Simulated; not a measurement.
# BaGa2NiO5, a composed functional: a self-consistent calculation at fixed positions

Program: an electronic-structure code (development build), plane waves with its own PAW datasets. The cell is a known structure type with other elements put in, then strained and with its atoms displaced. It was generated, and needn't be a real material.

## Input

Lengths are in Å, energies in eV and positions fractional. Keys for the starting density, mixing and convergence are left out.

```yaml
crystal:
  lattice:
    - [0.05265, 5.543908, -0.061873]
    - [3.672888, 0.03455, 0.120133]
    - [1.685688, 2.849078, -5.283607]
  atoms:
    - { symbol: Ba, position: [0.494531, 0.508, 0.009038] }
    - { symbol: Ga, position: [0.219318, 0.705094, 0.603477] }
    - { symbol: Ga, position: [0.791795, 0.318707, 0.389262] }
    - { symbol: Ni, position: [0.018172, 0.029661, 0.980007] }
    - { symbol: O, position: [0.368096, 0.129432, 0.700317] }
    - { symbol: O, position: [0.905612, 0.1116, 0.715108] }
    - { symbol: O, position: [0.636348, 0.871446, 0.270937] }
    - { symbol: O, position: [0.081118, 0.881495, 0.307327] }
    - { symbol: O, position: [0.020958, 0.513163, 0.007423] }
kpoints:
  mp_grid: { grid: [4, 5, 4], shift: [0.5, 0.0, 0.5] }
magnetization:
  spin_polarized: false
scf:
  occupations: { method: fermi_dirac, width: 0.0421 }
  lower_state_search: "off"
hamiltonian:
  pseudopotentials: { kind: paw }
  xc: { exchange: b88, correlation: vwn5 }
basis:
  ecutwfc: 420
```

## Result

- Free energy: -22453.5986 eV per cell, -2494.8443 eV per atom (its zero depends on the PAW datasets)
- Energy extrapolated to zero smearing: -22453.5892 eV per cell
- Valence electrons: 84
- k-points at the start of the run: 40
- Spin: not polarised

Electrons near each atom are the smooth valence density's integral over a sphere (radii in Å: Ba 1.40, Ga 1.40, Ni 1.38, O 0.95). The spheres may overlap, only waves up to 11 Å⁻¹ are summed, and the values aren't ionic charges.

| Atom | Electrons |
|---|---|
| Ba 1 | 7.45 |
| Ga 2 | 11.94 |
| Ga 3 | 11.90 |
| Ni 4 | 18.79 |
| O 5 | 5.70 |
| O 6 | 5.62 |
| O 7 | 5.65 |
| O 8 | 5.60 |
| O 9 | 5.85 |

Long-wave Fourier components of the smooth valence density, as its integral over the cell times exp(-iG·r), in electrons:

| h k l | d, Å | Re | Im |
|---|---|---|---|
| 0 0 1 | 5.303 | 5.27 | 0.96 |
| 1 0 1 | 4.960 | 25.6 | 0.23 |
| 1 0 0 | 4.865 | 21.8 | -2.39 |
| 0 1 0 | 3.538 | 12.3 | -1.38 |
| 0 1 1 | 3.396 | 8.75 | 0.79 |
| 1 1 1 | 3.086 | -4.27 | 0.31 |
| 1 -1 0 | 3.030 | -2.04 | 0.85 |
| 1 0 2 | 3.013 | -3.24 | 1.73 |
| 1 0 -1 | 2.950 | -2.68 | -2.30 |
| 2 0 1 | 2.771 | 20.2 | -4.02 |
| 1 1 0 | 2.719 | 25.0 | -3.86 |
| 1 -1 1 | 2.711 | 22.6 | 4.82 |
| 0 0 2 | 2.651 | 8.74 | 2.29 |
| 0 1 -1 | 2.634 | 5.47 | -5.16 |

This state isn't known to be the ground state.
